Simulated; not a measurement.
# Fe4B4Tm2, PBE: a self-consistent calculation at fixed positions

Program: an electronic-structure code (development build), plane waves with its own PAW datasets. The cell is disordered. It was generated, and needn't be a real material.

## Input

Lengths are in Å, energies in eV and positions fractional. Keys for the starting density, mixing and convergence are left out.

```yaml
crystal:
  lattice:
    - [4.096297, 0.320867, -0.41863]
    - [-0.116266, 5.767212, -1.191622]
    - [-0.243266, 1.100828, 4.979963]
  atoms:
    - { symbol: Fe, position: [0.516665, 0.232603, 0.435709] }
    - { symbol: Fe, position: [0.811455, 0.81374, 0.911579] }
    - { symbol: Fe, position: [0.927724, 0.883192, 0.465909] }
    - { symbol: Fe, position: [0.430781, 0.720999, 0.279003] }
    - { symbol: B, position: [0.768037, 0.088013, 0.149236] }
    - { symbol: B, position: [0.185322, 0.422659, 0.167049] }
    - { symbol: B, position: [0.78749, 0.506723, 0.52752] }
    - { symbol: B, position: [0.769512, 0.359524, 0.005013] }
    - { symbol: Tm, position: [0.318081, 0.575298, 0.754327] }
    - { symbol: Tm, position: [0.267164, 0.088948, 0.862418] }
kpoints:
  mp_grid: { grid: [5, 3, 4], shift: [0.0, 0.0, 0.5] }
magnetization:
  spin_polarized: false
scf:
  occupations: { method: fermi_dirac }
  lower_state_search: "off"
hamiltonian:
  pseudopotentials: { kind: paw }
  xc: pbe
basis:
  ecutwfc: 420
```

## Result

- Free energy: -44361.7275 eV per cell, -4436.1728 eV per atom (its zero depends on the PAW datasets)
- Energy extrapolated to zero smearing: -44361.3001 eV per cell
- Valence electrons: 122
- k-points at the start of the run: 30
- Spin: not polarised

Electrons near each atom are the smooth valence density's integral over a sphere (radii in Å: Fe 1.40, B 1.15, Tm 1.40). The spheres may overlap, only waves up to 11 Å⁻¹ are summed, and the values aren't ionic charges.

| Atom | Electrons |
|---|---|
| Fe 1 | 16.00 |
| Fe 2 | 16.00 |
| Fe 3 | 16.02 |
| Fe 4 | 15.86 |
| B 5 | 3.10 |
| B 6 | 2.77 |
| B 7 | 2.71 |
| B 8 | 2.76 |
| Tm 9 | 21.52 |
| Tm 10 | 21.30 |

Long-wave Fourier components of the smooth valence density, as its integral over the cell times exp(-iG·r), in electrons:

| h k l | d, Å | Re | Im |
|---|---|---|---|
| 0 1 0 | 5.871 | 10.5 | 17.2 |
| 0 0 1 | 5.061 | -1.44 | 16.2 |
| 1 0 0 | 4.082 | -16.2 | -17.0 |
| 0 1 1 | 3.882 | 4.69 | 0.50 |
| 0 1 -1 | 3.787 | 3.82 | 4.84 |
| 1 1 0 | 3.484 | 6.39 | 19.4 |
| 1 0 -1 | 3.403 | -13.2 | -13.6 |
| 1 -1 0 | 3.233 | 22.3 | -0.93 |
| 1 1 -1 | 3.009 | -11.7 | -12.1 |
| 1 0 1 | 2.992 | 22.1 | -0.06 |
| 0 2 0 | 2.935 | -9.99 | -12.7 |
| 1 -1 -1 | 2.883 | 1.86 | -7.44 |
| 1 1 1 | 2.748 | -21.3 | -24.0 |
| 1 -1 1 | 2.590 | 7.30 | 15.2 |

This state isn't known to be the ground state.
